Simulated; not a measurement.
# KNdS2, PBE: a self-consistent calculation at fixed positions

Program: an electronic-structure code (development build), plane waves with its own PAW datasets. The cell is a slab in vacuum. It was generated, and needn't be a real material.

## Input

Lengths are in Å, energies in eV and positions fractional. Keys for the starting density, mixing and convergence are left out.

```yaml
crystal:
  lattice:
    - [4.188714, 0.0, 0.0]
    - [0.250929, -7.93909, 0.0]
    - [0.0, 0.0, 12.969225]
  atoms:
    - { symbol: K, position: [0.622444, 0.890797, 0.199975] }
    - { symbol: Nd, position: [0.05698, 0.353195, 0.199178] }
    - { symbol: S, position: [0.061902, 0.694664, 0.067841] }
    - { symbol: S, position: [0.620018, 0.269018, 0.10324] }
kpoints:
  mp_grid: { grid: [4, 3, 1], shift: [0.5, 0.0, 0.0] }
magnetization:
  spin_polarized: false
scf:
  occupations: { method: fermi_dirac }
  lower_state_search: "off"
hamiltonian:
  pseudopotentials: { kind: paw }
  xc: pbe
basis:
  ecutwfc: 420
```

## Result

- Free energy: -10672.9752 eV per cell, -2668.2438 eV per atom (its zero depends on the PAW datasets)
- Energy extrapolated to zero smearing: -10672.6108 eV per cell
- Valence electrons: 35
- k-points at the start of the run: 6
- Spin: not polarised

Electrons near each atom are the smooth valence density's integral over a sphere (radii in Å: K 1.40, Nd 1.40, S 1.32). The spheres may overlap, only waves up to 11 Å⁻¹ are summed, and the values aren't ionic charges.

| Atom | Electrons |
|---|---|
| K 1 | 7.84 |
| Nd 2 | 11.68 |
| S 3 | 5.02 |
| S 4 | 5.44 |

Long-wave Fourier components of the smooth valence density, as the integral over the cell of the density times exp(-iG·r), in electrons:

| h k l | d, Å | Re | Im |
|---|---|---|---|
| 0 0 1 | 12.969 | 17.1 | -26.4 |
| 0 1 0 | 7.939 | -3.73 | -4.75 |
| 0 1 1 | 6.771 | -7.75 | 1.17 |
| 0 1 -1 | 6.771 | 2.62 | -3.06 |
| 0 0 2 | 6.485 | -10.5 | -20.4 |
| 0 1 2 | 5.022 | -3.95 | 6.90 |
| 0 1 -2 | 5.022 | 2.74 | 2.31 |
| 0 0 3 | 4.323 | -13.6 | 1.45 |
| 1 0 0 | 4.187 | 4.60 | 2.58 |
| 1 0 1 | 3.984 | 4.50 | -2.02 |
| 1 0 -1 | 3.984 | -0.05 | 4.40 |
| 0 2 0 | 3.970 | -7.93 | 12.8 |
| 0 1 3 | 3.797 | 1.88 | 6.19 |
| 0 1 -3 | 3.797 | -1.29 | 3.32 |

This state isn't known to be the ground state. Spin polarisation was switched off, and a magnetic state may lie much lower.
